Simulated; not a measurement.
# O7Fe2Ni2, a composed functional: a self-consistent calculation at fixed positions

Program: an electronic-structure code (development build), plane waves with its own PAW datasets. The cell is a known structure type with other elements put in, at an estimated volume. It was generated, and needn't be a real material.

## Input

Lengths are in Å, energies in eV and positions fractional. Keys for the starting density, mixing and convergence are left out.

```yaml
crystal:
  lattice:
    - [3.36131732, 4.09201746, 0.0]
    - [3.36131732, -4.09201746, 0.0]
    - [1.53011595, 0.0, -4.63424783]
  atoms:
    - { symbol: O, position: [0.4091, 0.4091, 0.795] }
    - { symbol: O, position: [0.5909, 0.5909, 0.205] }
    - { symbol: O, position: [0.367, 0.0632, 0.2915] }
    - { symbol: O, position: [0.9368, 0.633, 0.7085] }
    - { symbol: O, position: [0.633, 0.9368, 0.7085] }
    - { symbol: O, position: [0.0632, 0.367, 0.2915] }
    - { symbol: Fe, position: [0.3158, 0.6842, 0.5] }
    - { symbol: Fe, position: [0.6842, 0.3158, 0.5] }
    - { symbol: Ni, position: [0.2174, 0.2174, 0.0951] }
    - { symbol: Ni, position: [0.7826, 0.7826, 0.9049] }
    - { symbol: O, position: [0.0, 0.0, 0.0] }
kpoints:
  mp_grid: { grid: [4, 4, 4], shift: [0.0, 0.0, 0.0] }
magnetization:
  spin_polarized: false
scf:
  occupations: { method: fermi_dirac }
  lower_state_search: "off"
hamiltonian:
  pseudopotentials: { kind: paw }
  xc:
    exchange: { pbe: { weight: 1.0, kappa: 1.284, mu: 0.2289 } }
    correlation: lyp
basis:
  ecutwfc: 420
```

## Result

- Free energy: -24649.8815 eV per cell, -2240.8983 eV per atom (its zero depends on the PAW datasets)
- Energy extrapolated to zero smearing: -24649.6593 eV per cell
- Valence electrons: 110
- k-points at the start of the run: 24
- Spin: not polarised

Electrons near each atom are the smooth valence density's integral over a sphere (radii in Å: O 0.95, Fe 1.40, Ni 1.38). The spheres may overlap, only waves up to 11 Å⁻¹ are summed, and the values aren't ionic charges.

| Atom | Electrons |
|---|---|
| O 1 | 5.77 |
| O 2 | 5.77 |
| O 3 | 5.77 |
| O 4 | 5.77 |
| O 5 | 5.77 |
| O 6 | 5.77 |
| Fe 7 | 15.55 |
| Fe 8 | 15.55 |
| Ni 9 | 21.35 |
| Ni 10 | 21.35 |
| O 11 | 5.81 |

Long-wave Fourier components of the smooth valence density, as its integral over the cell times exp(-iG·r), in electrons:

| h k l | d, Å | Re | Im |
|---|---|---|---|
| 0 1 0 | 5.034 | -5.58 | 0.00 |
| 1 0 0 | 5.034 | -5.58 | 0.00 |
| 0 0 1 | 4.634 | 1.51 | 0.00 |
| 1 -1 0 | 4.092 | 21.0 | 0.00 |
| 0 1 1 | 3.927 | -4.79 | 0.00 |
| 1 0 1 | 3.927 | -4.79 | 0.00 |
| 1 1 0 | 3.192 | -9.94 | 0.00 |
| 1 1 1 | 3.126 | -55.2 | 0.00 |
| 1 -1 1 | 3.067 | 46.2 | 0.00 |
| 1 -1 -1 | 3.067 | 46.2 | 0.00 |
| 0 1 -1 | 3.054 | 35.4 | 0.00 |
| 1 0 -1 | 3.054 | 35.4 | 0.00 |
| 0 2 0 | 2.517 | -24.2 | 0.00 |
| 2 0 0 | 2.517 | -24.2 | 0.00 |

This state isn't known to be the ground state.
